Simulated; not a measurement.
# F6PrCs2Li, PBE: a self-consistent calculation at fixed positions

Program: an electronic-structure code (development build), plane waves with its own PAW datasets. The cell is a known structure type with other elements put in, at an estimated volume. It was generated, and needn't be a real material.

## Input

Lengths are in Å, energies in eV and positions fractional. Keys for the starting density, mixing and convergence are left out.

```yaml
crystal:
  lattice:
    - [0.0, 4.49500392, 4.49500392]
    - [4.49500392, 0.0, 4.49500392]
    - [4.49500392, 4.49500392, 0.0]
  atoms:
    - { symbol: F, position: [0.75, 0.25, 0.25] }
    - { symbol: F, position: [0.25, 0.75, 0.25] }
    - { symbol: F, position: [0.25, 0.75, 0.75] }
    - { symbol: F, position: [0.75, 0.25, 0.75] }
    - { symbol: F, position: [0.25, 0.25, 0.75] }
    - { symbol: F, position: [0.75, 0.75, 0.25] }
    - { symbol: Pr, position: [0.0, 0.0, 0.0] }
    - { symbol: Cs, position: [0.25, 0.25, 0.25] }
    - { symbol: Cs, position: [0.75, 0.75, 0.75] }
    - { symbol: Li, position: [0.5, 0.5, 0.5] }
kpoints:
  mp_grid: { grid: [4, 4, 4], shift: [0.0, 0.0, 0.0] }
magnetization:
  spin_polarized: true
scf:
  occupations: { method: fermi_dirac }
hamiltonian:
  pseudopotentials: { kind: paw }
  xc: pbe
basis:
  ecutwfc: 420
```

## Result

- Free energy: -23346.7567 eV per cell, -2334.6757 eV per atom (its zero depends on the PAW datasets)
- Energy extrapolated to zero smearing: -23346.6601 eV per cell
- Valence electrons: 76
- k-points at the start of the run: 8
- Spin: collinear
- Total spin moment of the cell: about 2.0 μB

Electrons near each atom are the smooth valence density's integral over a sphere (radii in Å: F 0.96, Pr 1.40, Cs 1.40, Li 1.40). The spheres may overlap, only waves up to 11 Å⁻¹ are summed, and the values aren't ionic charges. The spin moments are the program's own, from other spheres that don't overlap.

| Atom | Electrons | Spin moment, μB |
|---|---|---|
| F 1 | 6.71 | 0.00 |
| F 2 | 6.71 | 0.00 |
| F 3 | 6.71 | 0.00 |
| F 4 | 6.71 | 0.00 |
| F 5 | 6.71 | 0.00 |
| F 6 | 6.71 | 0.00 |
| Pr 7 | 10.62 | 1.87 |
| Cs 8 | 6.71 | 0.00 |
| Cs 9 | 6.71 | 0.00 |
| Li 10 | 2.59 | 0.00 |

Long-wave Fourier components of the smooth valence density, as its integral over the cell times exp(-iG·r), in electrons:

| h k l | d, Å | Re | Im |
|---|---|---|---|
| 0 0 1 | 5.190 | 6.99 | 0.00 |
| 0 1 0 | 5.190 | 6.99 | 0.00 |
| 1 0 0 | 5.190 | 6.99 | 0.00 |
| 1 1 1 | 5.190 | 6.99 | 0.00 |
| 0 1 1 | 4.495 | 12.9 | 0.00 |
| 1 0 1 | 4.495 | 12.9 | 0.00 |
| 1 1 0 | 4.495 | 12.9 | 0.00 |
| 0 1 -1 | 3.178 | 3.29 | 0.00 |
| 1 0 -1 | 3.178 | 3.29 | 0.00 |
| 1 1 2 | 3.178 | 3.29 | 0.00 |
| 1 -1 0 | 3.178 | 3.29 | 0.00 |
| 1 2 1 | 3.178 | 3.29 | 0.00 |
| 2 1 1 | 3.178 | 3.29 | 0.00 |
| 1 1 -1 | 2.711 | 3.19 | 0.00 |

This state isn't known to be the ground state. An open f shell has many self-consistent states, and a run often ends in a higher one.
